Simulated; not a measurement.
# OPa, PBE with spin-orbit coupling: a self-consistent calculation at fixed positions

Program: an electronic-structure code (development build), plane waves with its own PAW datasets. The cell is strained, with displaced atoms. It was generated, and needn't be a real material.

## Input

Lengths are in Å, energies in eV and positions fractional. Keys for the starting density, mixing and convergence are left out.

```yaml
crystal:
  lattice:
    - [-0.03457, 2.461602, 2.421288]
    - [2.413504, -0.016156, 2.402875]
    - [2.439629, 2.469314, -0.042282]
  atoms:
    - { symbol: O, position: [0.974266, 0.009323, 0.007045] }
    - { symbol: Pa, position: [0.498388, 0.50669, 0.524825] }
kpoints:
  mp_grid: { grid: [6, 6, 6], shift: [0.5, 0.5, 0.0] }
magnetization:
  noncollinear: true
  spin_orbit: true
scf:
  occupations: { method: fermi_dirac }
hamiltonian:
  pseudopotentials: { kind: paw_fr }
  xc: pbe
basis:
  ecutwfc: 420
```

## Result

- Free energy: -14296.5172 eV per cell, -7148.2586 eV per atom (its zero depends on the PAW datasets)
- Energy extrapolated to zero smearing: -14296.4538 eV per cell
- Valence electrons: 19
- k-points at the start of the run: 108
- Spin: spinor wavefunctions, with every site's spin moment under 0.01 μB

Electrons near each atom are the smooth valence density's integral over a sphere (radii in Å: O 0.95, Pa 1.40). The spheres may overlap, only waves up to 11 Å⁻¹ are summed, and the values aren't ionic charges.

| Atom | Electrons |
|---|---|
| O 1 | 5.74 |
| Pa 2 | 9.96 |

Long-wave Fourier components of the smooth valence density, as the integral over the cell of the density times exp(-iG·r), in electrons:

| h k l | d, Å | Re | Im |
|---|---|---|---|
| 0 0 1 | 2.858 | -0.05 | 0.49 |
| 1 0 0 | 2.847 | -0.12 | 0.64 |
| 0 1 0 | 2.817 | -0.01 | -0.07 |
| 1 1 1 | 2.793 | 0.11 | 1.02 |
| 1 0 1 | 2.473 | 6.88 | -0.02 |
| 0 1 1 | 2.443 | 6.71 | -0.98 |
| 1 1 0 | 2.433 | 6.71 | 0.29 |
| 1 0 -1 | 1.746 | 3.33 | 0.66 |
| 0 1 -1 | 1.743 | 3.37 | 0.06 |
| 1 -1 0 | 1.741 | 3.31 | 0.59 |
| 1 1 2 | 1.735 | 3.29 | -0.25 |
| 2 1 1 | 1.726 | 3.22 | 0.40 |
| 1 2 1 | 1.703 | 3.15 | -0.17 |
| 1 0 2 | 1.494 | 1.54 | 0.21 |

This state isn't known to be the ground state.
